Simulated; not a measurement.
# SnYAu, r2SCAN: a self-consistent calculation at fixed positions

Program: an electronic-structure code (development build), plane waves with its own PAW datasets. The cell is a known structure type with other elements put in, at an estimated volume. It was generated, and needn't be a real material.

## Input

Lengths are in Å, energies in eV and positions fractional. Keys for the starting density, mixing and convergence are left out.

```yaml
crystal:
  lattice:
    - [0.0, 3.311078, 3.311078]
    - [3.311078, 0.0, 3.311078]
    - [3.311078, 3.311078, 0.0]
  atoms:
    - { symbol: Sn, position: [0.0, 0.0, 0.0] }
    - { symbol: "Y", position: [0.5, 0.5, 0.5] }
    - { symbol: Au, position: [0.25, 0.25, 0.25] }
kpoints:
  mp_grid: { grid: [5, 5, 5], shift: [0.0, 0.0, 0.0] }
magnetization:
  spin_polarized: false
scf:
  occupations: { method: methfessel_paxton, width: 0.2218 }
  lower_state_search: "off"
hamiltonian:
  pseudopotentials: { kind: paw }
  xc: r2scan
basis:
  ecutwfc: 500
```

## Result

- Free energy: -23064.7317 eV per cell, -7688.2439 eV per atom (its zero depends on the PAW datasets)
- Energy extrapolated to zero smearing: -23064.7313 eV per cell
- Valence electrons: 44
- k-points at the start of the run: 10
- Spin: not polarised

Electrons near each atom are the smooth valence density's integral over a sphere (radii in Å: Sn 1.40, Y 1.40, Au 1.40). The spheres may overlap, only waves up to 11 Å⁻¹ are summed, and the values aren't ionic charges.

| Atom | Electrons |
|---|---|
| Sn 1 | 12.34 |
| Y 2 | 8.90 |
| Au 3 | 18.09 |

Long-wave Fourier components of the smooth valence density, as the integral over the cell of the density times exp(-iG·r), in electrons:

| h k l | d, Å | Re | Im |
|---|---|---|---|
| 0 0 1 | 3.823 | 3.16 | -14.0 |
| 0 1 0 | 3.823 | 3.16 | -14.0 |
| 1 0 0 | 3.823 | 3.16 | -14.0 |
| 1 1 1 | 3.823 | 3.16 | 14.0 |
| 0 1 1 | 3.311 | 1.95 | 0.00 |
| 1 0 1 | 3.311 | 1.95 | 0.00 |
| 1 1 0 | 3.311 | 1.95 | 0.00 |
| 0 1 -1 | 2.341 | 18.9 | 0.00 |
| 1 0 -1 | 2.341 | 18.9 | 0.00 |
| 1 1 2 | 2.341 | 18.9 | 0.00 |
| 1 -1 0 | 2.341 | 18.9 | 0.00 |
| 1 2 1 | 2.341 | 18.9 | 0.00 |
| 2 1 1 | 2.341 | 18.9 | 0.00 |
| 1 1 -1 | 1.997 | 2.34 | -6.88 |

This state isn't known to be the ground state.
